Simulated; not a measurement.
# ScTa, a composed functional: a self-consistent calculation at fixed positions

Program: an electronic-structure code (development build), plane waves with its own PAW datasets. The cell is a known structure type with other elements put in, at an estimated volume. It was generated, and needn't be a real material.

## Input

Lengths are in Å, energies in eV and positions fractional. Keys for the starting density, mixing and convergence are left out.

```yaml
crystal:
  lattice:
    - [3.361739, 0.0, 0.0]
    - [0.0, 3.361739, 0.0]
    - [0.0, 0.0, 3.361739]
  atoms:
    - { symbol: Sc, position: [0.5, 0.5, 0.5] }
    - { symbol: Ta, position: [0.0, 0.0, 0.0] }
kpoints:
  mp_grid: { grid: [5, 5, 5], shift: [0.5, 0.5, 0.5] }
magnetization:
  spin_polarized: false
scf:
  occupations: { method: gaussian, width: 0.1838 }
  lower_state_search: "off"
hamiltonian:
  pseudopotentials: { kind: paw }
  xc: { exchange: r2scan, correlation: pbesol }
basis:
  ecutwfc: 500
```

## Result

- Free energy: -12099.3452 eV per cell, -6049.6726 eV per atom (its zero depends on the PAW datasets)
- Energy extrapolated to zero smearing: -12099.3089 eV per cell
- Valence electrons: 24
- k-points at the start of the run: 10
- Spin: not polarised

Electrons near each atom are the smooth valence density's integral over a sphere (radii in Å: Sc 1.40, Ta 1.40). The spheres may overlap, only waves up to 11 Å⁻¹ are summed, and the values aren't ionic charges.

| Atom | Electrons |
|---|---|
| Sc 1 | 9.83 |
| Ta 2 | 11.17 |

Long-wave Fourier components of the smooth valence density, as its integral over the cell times exp(-iG·r), in electrons:

| h k l | d, Å | Re | Im |
|---|---|---|---|
| 0 0 1 | 3.362 | 0.48 | 0.00 |
| 0 1 0 | 3.362 | 0.48 | 0.00 |
| 1 0 0 | 3.362 | 0.48 | 0.00 |
| 0 1 1 | 2.377 | 9.70 | 0.00 |
| 0 1 -1 | 2.377 | 9.70 | 0.00 |
| 1 0 1 | 2.377 | 9.70 | 0.00 |
| 1 0 -1 | 2.377 | 9.70 | 0.00 |
| 1 1 0 | 2.377 | 9.70 | 0.00 |
| 1 -1 0 | 2.377 | 9.70 | 0.00 |
| 1 1 1 | 1.941 | -0.70 | 0.00 |
| 1 1 -1 | 1.941 | -0.70 | 0.00 |
| 1 -1 1 | 1.941 | -0.70 | 0.00 |
| 1 -1 -1 | 1.941 | -0.70 | 0.00 |
| 0 0 2 | 1.681 | 5.55 | 0.00 |

This state isn't known to be the ground state.
